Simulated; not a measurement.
# Li2B2O4, a composed functional: a self-consistent calculation at fixed positions

Program: an electronic-structure code (development build), plane waves with its own PAW datasets. The cell is a slab in vacuum. It was generated, and needn't be a real material.

## Input

Lengths are in Å, energies in eV and positions fractional. Keys for the starting density, mixing and convergence are left out.

```yaml
crystal:
  lattice:
    - [4.20441, 0.0, 0.0]
    - [-2.007232, -3.911873, 0.0]
    - [0.0, 0.0, 11.633798]
  atoms:
    - { symbol: Li, position: [0.525792, 0.456028, 0.034154] }
    - { symbol: Li, position: [0.841639, 0.089622, 0.106995] }
    - { symbol: B, position: [0.188437, 0.734105, 0.187394] }
    - { symbol: B, position: [0.510562, 0.408636, 0.260907] }
    - { symbol: O, position: [0.414644, 0.660405, 0.272283] }
    - { symbol: O, position: [0.18921, 0.06731, 0.22521] }
    - { symbol: O, position: [0.801133, 0.477938, 0.176416] }
    - { symbol: O, position: [0.345992, 0.781546, 0.075571] }
kpoints:
  mp_grid: { grid: [5, 5, 1], shift: [0.5, 0.0, 0.0] }
magnetization:
  spin_polarized: false
scf:
  occupations: { method: fermi_dirac }
  lower_state_search: "off"
hamiltonian:
  pseudopotentials: { kind: paw }
  xc:
    exchange: { pbe: { weight: 1.0, kappa: 0.527, mu: 0.1257 } }
    correlation: lda
basis:
  ecutwfc: 420
```

## Result

- Free energy: -2995.0095 eV per cell, -374.3762 eV per atom (its zero depends on the PAW datasets)
- Energy extrapolated to zero smearing: -2995.0095 eV per cell
- Valence electrons: 36
- k-points at the start of the run: 13
- Spin: not polarised

Electrons near each atom are the smooth valence density's integral over a sphere (radii in Å: Li 1.40, B 1.15, O 0.95). The spheres may overlap, only waves up to 11 Å⁻¹ are summed, and the values aren't ionic charges.

| Atom | Electrons |
|---|---|
| Li 1 | 2.93 |
| Li 2 | 3.31 |
| B 3 | 4.80 |
| B 4 | 4.40 |
| O 5 | 5.98 |
| O 6 | 5.85 |
| O 7 | 5.93 |
| O 8 | 5.82 |

Long-wave Fourier components of the smooth valence density, as its integral over the cell times exp(-iG·r), in electrons:

| h k l | d, Å | Re | Im |
|---|---|---|---|
| 0 0 1 | 11.634 | 13.8 | -27.6 |
| 0 0 2 | 5.817 | -11.9 | -14.1 |
| 0 1 0 | 3.912 | -3.68 | 5.88 |
| 0 0 3 | 3.878 | -4.96 | 3.94 |
| 1 0 0 | 3.741 | -5.61 | -6.12 |
| 0 1 1 | 3.708 | 2.82 | 5.33 |
| 0 1 -1 | 3.708 | -4.40 | -0.23 |
| 1 -1 0 | 3.666 | -1.66 | -0.85 |
| 1 0 1 | 3.561 | -6.57 | 2.08 |
| 1 0 -1 | 3.561 | 2.93 | -3.81 |
| 1 -1 1 | 3.496 | -5.00 | -0.77 |
| 1 -1 -1 | 3.496 | -1.95 | -0.91 |
| 0 1 2 | 3.246 | 2.71 | 0.58 |
| 0 1 -2 | 3.246 | 0.23 | 0.17 |

This state isn't known to be the ground state.
